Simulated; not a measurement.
# Be4Co4, a composed functional: a self-consistent calculation at fixed positions

Program: an electronic-structure code (development build), plane waves with its own PAW datasets. The cell is a crystal's, with a point defect. It was generated, and needn't be a real material.

## Input

Lengths are in Å, energies in eV and positions fractional. Keys for the starting density, mixing and convergence are left out.

```yaml
crystal:
  lattice:
    - [2.595933, 2.652171, -2.642375]
    - [-2.600404, 2.62934, 2.615074]
    - [2.580399, -0.015886, 2.610955]
  atoms:
    - { symbol: Be, position: [0.961373, 0.976399, 0.969209] }
    - { symbol: Be, position: [0.504295, 0.49291, 0.008832] }
    - { symbol: Co, position: [0.711466, 0.233659, 0.455051] }
    - { symbol: Be, position: [0.242877, 0.741683, 0.517981] }
    - { symbol: Be, position: [0.21338, 0.249744, 0.485966] }
    - { symbol: Co, position: [0.780122, 0.761886, 0.490655] }
    - { symbol: Co, position: [0.496416, 0.982436, 0.964073] }
    - { symbol: Co, position: [0.962769, 0.442085, 0.998439] }
kpoints:
  mp_grid: { grid: [4, 4, 5], shift: [0.5, 0.5, 0.0] }
magnetization:
  spin_polarized: false
scf:
  occupations: { method: fermi_dirac }
  lower_state_search: "off"
hamiltonian:
  pseudopotentials: { kind: paw }
  xc: { exchange: r2scan, correlation: pbe }
basis:
  ecutwfc: 500
```

## Result

- Free energy: -20895.8418 eV per cell, -2611.9802 eV per atom (its zero depends on the PAW datasets)
- Energy extrapolated to zero smearing: -20895.7125 eV per cell
- Valence electrons: 76
- k-points at the start of the run: 40
- Spin: not polarised

Electrons near each atom are the smooth valence density's integral over a sphere (radii in Å: Be 1.31, Co 1.39). The spheres may overlap, only waves up to 11 Å⁻¹ are summed, and the values aren't ionic charges.

| Atom | Electrons |
|---|---|
| Be 1 | 2.76 |
| Be 2 | 2.42 |
| Co 3 | 17.71 |
| Be 4 | 2.47 |
| Be 5 | 2.26 |
| Co 6 | 17.32 |
| Co 7 | 17.35 |
| Co 8 | 17.39 |

Long-wave Fourier components of the smooth valence density, as its integral over the cell times exp(-iG·r), in electrons:

| h k l | d, Å | Re | Im |
|---|---|---|---|
| 1 0 0 | 4.309 | -0.83 | 29.6 |
| 0 1 0 | 4.285 | 3.39 | -3.38 |
| 1 -1 0 | 3.696 | -25.6 | -0.24 |
| 0 0 1 | 3.671 | 0.24 | -1.26 |
| 1 0 -1 | 2.813 | -3.72 | -17.8 |
| 0 1 -1 | 2.788 | 1.36 | -5.83 |
| 0 1 1 | 2.787 | -4.76 | -1.13 |
| 1 0 1 | 2.776 | 4.34 | -21.3 |
| 1 1 0 | 2.641 | -20.8 | -0.99 |
| 1 -1 -1 | 2.620 | -21.8 | 5.60 |
| 1 -1 1 | 2.589 | -23.2 | 5.15 |
| 2 -1 0 | 2.238 | 7.18 | -1.34 |
| 1 -2 0 | 2.228 | -1.10 | -23.4 |
| 2 0 0 | 2.155 | 0.84 | 4.04 |

This state isn't known to be the ground state.
